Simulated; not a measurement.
# As4Nd2Ni4, r2SCAN: a self-consistent calculation at fixed positions

Program: an electronic-structure code (development build), plane waves with its own PAW datasets. The cell matches entry 1540174 of the Crystallography Open Database, at 1.013 times its volume per atom.

## Input

Lengths are in Å, energies in eV and positions fractional. Keys for the starting density, mixing and convergence are left out.

```yaml
crystal:
  lattice:
    - [4.06467224, 0.0, 0.0]
    - [0.0, 4.06467224, 0.0]
    - [0.0, 0.0, 9.90305617]
  atoms:
    - { symbol: As, position: [0.75, 0.25, 0.5], spin: 0.0 }
    - { symbol: As, position: [0.25, 0.75, 0.5], spin: 0.0 }
    - { symbol: As, position: [0.25, 0.25, 0.8764], spin: 0.0 }
    - { symbol: As, position: [0.75, 0.75, 0.1236], spin: 0.0 }
    - { symbol: Nd, position: [0.25, 0.25, 0.2423], spin: 3.0 }
    - { symbol: Nd, position: [0.75, 0.75, 0.7577], spin: -3.0 }
    - { symbol: Ni, position: [0.75, 0.25, 0.0], spin: 2.0 }
    - { symbol: Ni, position: [0.25, 0.75, 0.0], spin: -2.0 }
    - { symbol: Ni, position: [0.25, 0.25, 0.6261], spin: 2.0 }
    - { symbol: Ni, position: [0.75, 0.75, 0.3739], spin: -2.0 }
kpoints:
  mp_grid: { grid: [5, 5, 2], shift: [0.0, 0.0, 0.0] }
magnetization:
  spin_polarized: true
scf:
  occupations: { method: gaussian, width: 0.2309 }
hamiltonian:
  pseudopotentials: { kind: paw }
  xc: r2scan
basis:
  ecutwfc: 500
```

## Result

- Free energy: -57538.7805 eV per cell, -5753.8781 eV per atom (its zero depends on the PAW datasets)
- Energy extrapolated to zero smearing: -57538.7023 eV per cell
- Valence electrons: 160
- k-points at the start of the run: 26 (the crystal's symmetry wasn't imposed)
- Spin: collinear
- Total spin moment of the cell: about 0.0 μB

Electrons near each atom are the smooth valence density's integral over a sphere (radii in Å: As 1.40, Nd 1.40, Ni 1.38). The spheres may overlap, only waves up to 11 Å⁻¹ are summed, and the values aren't ionic charges. The spin moments are the program's own, from other spheres that don't overlap.

| Atom | Electrons | Spin moment, μB |
|---|---|---|
| As 1 | 14.30 | 0.00 |
| As 2 | 14.30 | 0.00 |
| As 3 | 14.43 | 0.02 |
| As 4 | 14.43 | -0.02 |
| Nd 5 | 11.55 | 3.18 |
| Nd 6 | 11.55 | -3.18 |
| Ni 7 | 17.91 | 0.00 |
| Ni 8 | 17.91 | 0.00 |
| Ni 9 | 18.03 | 0.05 |
| Ni 10 | 18.03 | -0.05 |

Long-wave Fourier components of the smooth valence density, as its integral over the cell times exp(-iG·r), in electrons:

| h k l | d, Å | Re | Im |
|---|---|---|---|
| 0 0 1 | 9.903 | 3.47 | 0.00 |
| 0 0 2 | 4.952 | 37.3 | 0.00 |
| 0 1 1 | 3.760 | 20.8 | 0.00 |
| 0 1 -1 | 3.760 | -20.8 | 0.00 |
| 1 0 1 | 3.760 | 20.8 | 0.00 |
| 1 0 -1 | 3.760 | -20.8 | 0.00 |
| 0 0 3 | 3.301 | 10.9 | 0.00 |
| 0 1 2 | 3.142 | -8.57 | 0.00 |
| 0 1 -2 | 3.142 | 8.57 | 0.00 |
| 1 0 2 | 3.142 | -8.57 | 0.00 |
| 1 0 -2 | 3.142 | 8.57 | 0.00 |
| 1 1 0 | 2.874 | -12.2 | 0.00 |
| 1 -1 0 | 2.874 | 12.2 | 0.00 |
| 1 1 1 | 2.760 | 11.5 | 0.00 |

This state isn't known to be the ground state. An open f shell has many self-consistent states, and a run often ends in a higher one.
